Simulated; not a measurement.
# K2OsO2, r2SCAN with spin-orbit coupling: a self-consistent calculation at fixed positions

Program: an electronic-structure code (development build), plane waves with its own PAW datasets. The cell is a known structure type with other elements put in, at an estimated volume. It was generated, and needn't be a real material.

## Input

Lengths are in Å, energies in eV and positions fractional. Keys for the starting density, mixing and convergence are left out.

```yaml
crystal:
  lattice:
    - [0.0, 4.049309, 0.0]
    - [4.049309, 0.0, 0.0]
    - [2.024655, 2.024655, -6.575927]
  atoms:
    - { symbol: K, position: [0.6574, 0.6574, 0.6852] }
    - { symbol: K, position: [0.3426, 0.3426, 0.3148] }
    - { symbol: Os, position: [0.0, 0.0, 0.0], spin: 2, spin_axis: [0.28229, 0.28229, -0.91686] }
    - { symbol: O, position: [0.8686, 0.8686, 0.2628] }
    - { symbol: O, position: [0.1314, 0.1314, 0.7372] }
kpoints:
  mp_grid: { grid: [5, 5, 3], shift: [0.5, 0.5, 0.5] }
magnetization:
  noncollinear: true
  spin_orbit: true
scf:
  occupations: { method: fermi_dirac }
hamiltonian:
  pseudopotentials: { kind: paw_fr }
  xc: r2scan
basis:
  ecutwfc: 500
```

## Result

- Free energy: -15593.8419 eV per cell, -3118.7684 eV per atom (its zero depends on the PAW datasets)
- Energy extrapolated to zero smearing: -15593.8389 eV per cell
- Valence electrons: 46
- k-points at the start of the run: 24
- Spin: spinor wavefunctions, with every site's spin moment under 0.01 μB

Electrons near each atom are the smooth valence density's integral over a sphere (radii in Å: K 1.40, Os 1.40, O 0.95). The spheres may overlap, only waves up to 11 Å⁻¹ are summed, and the values aren't ionic charges.

| Atom | Electrons |
|---|---|
| K 1 | 7.85 |
| K 2 | 7.85 |
| Os 3 | 15.78 |
| O 4 | 5.80 |
| O 5 | 5.80 |

Long-wave Fourier components of the smooth valence density, as its integral over the cell times exp(-iG·r), in electrons:

| h k l | d, Å | Re | Im |
|---|---|---|---|
| 0 0 1 | 6.576 | 7.30 | 0.00 |
| 0 1 1 | 3.870 | 11.2 | 0.00 |
| 1 0 1 | 3.870 | 11.2 | 0.00 |
| 0 1 0 | 3.870 | 11.2 | 0.00 |
| 1 0 0 | 3.870 | 11.2 | 0.00 |
| 0 0 2 | 3.288 | -6.67 | 0.00 |
| 0 1 2 | 2.975 | 11.7 | 0.00 |
| 1 0 2 | 2.975 | 11.7 | 0.00 |
| 0 1 -1 | 2.975 | 11.7 | 0.00 |
| 1 0 -1 | 2.975 | 11.7 | 0.00 |
| 1 -1 0 | 2.863 | 26.8 | 0.00 |
| 1 1 1 | 2.863 | 26.8 | 0.00 |
| 1 1 2 | 2.625 | 3.27 | 0.00 |
| 1 -1 1 | 2.625 | 3.27 | 0.00 |

This state isn't known to be the ground state.
